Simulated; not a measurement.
# Ce2Os4, PBE: a self-consistent calculation at fixed positions

Program: an electronic-structure code (development build), plane waves with its own PAW datasets. The cell matches entry 1524182 of the Crystallography Open Database, at 0.972 times its volume per atom.

## Input

Lengths are in Å, energies in eV and positions fractional. Keys for the starting density, mixing and convergence are left out.

```yaml
crystal:
  lattice:
    - [0.0, 3.752206, 3.752206]
    - [3.752206, 0.0, 3.752206]
    - [3.752206, 3.752206, 0.0]
  atoms:
    - { symbol: Ce, position: [0.0, 0.0, 0.0] }
    - { symbol: Ce, position: [0.25, 0.25, 0.25] }
    - { symbol: Os, position: [0.625, 0.625, 0.625] }
    - { symbol: Os, position: [0.125, 0.625, 0.625] }
    - { symbol: Os, position: [0.625, 0.625, 0.125] }
    - { symbol: Os, position: [0.625, 0.125, 0.625] }
kpoints:
  mp_grid: { grid: [4, 4, 4], shift: [0.0, 0.0, 0.0] }
magnetization:
  spin_polarized: false
scf:
  occupations: { method: fermi_dirac }
  lower_state_search: "off"
hamiltonian:
  pseudopotentials: { kind: paw }
  xc: pbe
basis:
  ecutwfc: 420
```

## Result

- Free energy: -58690.6041 eV per cell, -9781.7674 eV per atom (its zero depends on the PAW datasets)
- Energy extrapolated to zero smearing: -58690.4828 eV per cell
- Valence electrons: 88
- k-points at the start of the run: 8
- Spin: not polarised

Electrons near each atom are the smooth valence density's integral over a sphere (radii in Å: Ce 1.40, Os 1.40). The spheres may overlap, only waves up to 11 Å⁻¹ are summed, and the values aren't ionic charges.

| Atom | Electrons |
|---|---|
| Ce 1 | 9.57 |
| Ce 2 | 9.57 |
| Os 3 | 15.11 |
| Os 4 | 15.11 |
| Os 5 | 15.11 |
| Os 6 | 15.11 |

Long-wave Fourier components of the smooth valence density, as its integral over the cell times exp(-iG·r), in electrons:

| h k l | d, Å | Re | Im |
|---|---|---|---|
| 0 1 0 | 4.333 | -9.65 | 9.65 |
| 1 0 0 | 4.333 | -9.65 | 9.65 |
| 1 1 1 | 4.333 | -9.65 | -9.65 |
| 0 0 1 | 4.333 | -9.65 | 9.65 |
| 1 2 1 | 2.653 | 7.00 | 0.00 |
| 2 1 1 | 2.653 | 7.00 | 0.00 |
| 0 1 -1 | 2.653 | 7.00 | 0.00 |
| 1 0 -1 | 2.653 | 7.00 | 0.00 |
| 1 1 2 | 2.653 | 7.00 | 0.00 |
| 1 -1 0 | 2.653 | 7.00 | 0.00 |
| 1 2 0 | 2.263 | 11.3 | 11.3 |
| 1 2 2 | 2.263 | 11.3 | -11.3 |
| 2 1 0 | 2.263 | 11.3 | 11.3 |
| 2 1 2 | 2.263 | 11.3 | -11.3 |

This state isn't known to be the ground state.
